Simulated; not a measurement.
# Mn2In4S8, r2SCAN: a self-consistent calculation at fixed positions

Program: an electronic-structure code (development build), plane waves with its own PAW datasets. The cell is a slab in vacuum. It was generated, and needn't be a real material.

## Input

Lengths are in Å, energies in eV and positions fractional. Keys for the starting density, mixing and convergence are left out.

```yaml
crystal:
  lattice:
    - [7.822377, 0.0, 0.0]
    - [3.916952, 6.762974, 0.0]
    - [0.0, 0.0, 22.19946227]
  atoms:
    - { symbol: Mn, position: [0.05478, 0.104529, 0.43346567] }
    - { symbol: Mn, position: [0.388425, 0.419415, 0.50898372] }
    - { symbol: In, position: [0.913767, 0.924469, 0.61710784] }
    - { symbol: In, position: [0.899384, 0.448706, 0.5989352] }
    - { symbol: In, position: [0.399694, 0.933306, 0.61127045] }
    - { symbol: In, position: [0.782403, 0.767411, 0.4597267] }
    - { symbol: S, position: [0.596404, 0.606805, 0.53203149] }
    - { symbol: S, position: [0.941576, 0.42441, 0.39335527] }
    - { symbol: S, position: [0.056771, 0.582747, 0.54015144] }
    - { symbol: S, position: [0.088212, 0.135837, 0.53543606] }
    - { symbol: S, position: [0.612799, 0.064882, 0.5303974] }
    - { symbol: S, position: [0.919636, 0.893051, 0.41320495] }
    - { symbol: S, position: [0.401053, 0.418938, 0.38289216] }
    - { symbol: S, position: [0.447802, 0.928091, 0.38927383] }
kpoints:
  mp_grid: { grid: [3, 3, 1], shift: [0.5, 0.5, 0.0] }
magnetization:
  spin_polarized: false
scf:
  occupations: { method: fermi_dirac, width: 0.018 }
  lower_state_search: "off"
hamiltonian:
  pseudopotentials: { kind: paw }
  xc: r2scan
efield:
  axis: 3
  dipole_correction: true
  amplitude: -0.219
basis:
  ecutwfc: 500
```

## Result

- Free energy: -37493.5943 eV per cell, -2678.1139 eV per atom (its zero depends on the PAW datasets)
- Energy extrapolated to zero smearing: -37493.5856 eV per cell
- Valence electrons: 130
- k-points at the start of the run: 5
- Spin: not polarised

Electrons near each atom are the smooth valence density's integral over a sphere (radii in Å: Mn 1.40, In 1.40, S 1.32). The spheres may overlap, only waves up to 11 Å⁻¹ are summed, and the values aren't ionic charges.

| Atom | Electrons |
|---|---|
| Mn 1 | 14.07 |
| Mn 2 | 13.88 |
| In 3 | 11.25 |
| In 4 | 11.50 |
| In 5 | 11.27 |
| In 6 | 11.72 |
| S 7 | 5.22 |
| S 8 | 5.02 |
| S 9 | 5.43 |
| S 10 | 5.28 |
| S 11 | 5.26 |
| S 12 | 5.50 |
| S 13 | 4.76 |
| S 14 | 4.90 |

Long-wave Fourier components of the smooth valence density, as its integral over the cell times exp(-iG·r), in electrons:

| h k l | d, Å | Re | Im |
|---|---|---|---|
| 0 0 1 | 22.200 | -112 | 6.49 |
| 0 0 2 | 11.100 | 68.0 | -8.82 |
| 0 0 3 | 7.400 | -18.7 | 5.58 |
| 1 1 0 | 6.774 | -10.9 | -4.26 |
| 1 0 0 | 6.769 | 15.7 | 4.98 |
| 0 1 0 | 6.763 | 9.13 | 2.89 |
| 1 1 1 | 6.479 | 11.1 | -0.26 |
| 1 1 -1 | 6.479 | 7.26 | 4.25 |
| 1 0 1 | 6.475 | -15.6 | -3.37 |
| 1 0 -1 | 6.475 | -9.79 | -4.92 |
| 0 1 1 | 6.469 | -10.1 | 0.75 |
| 0 1 -1 | 6.469 | -0.99 | -3.90 |
| 1 1 2 | 5.782 | -7.27 | 7.94 |
| 1 1 -2 | 5.782 | -2.39 | 0.02 |

This state isn't known to be the ground state.
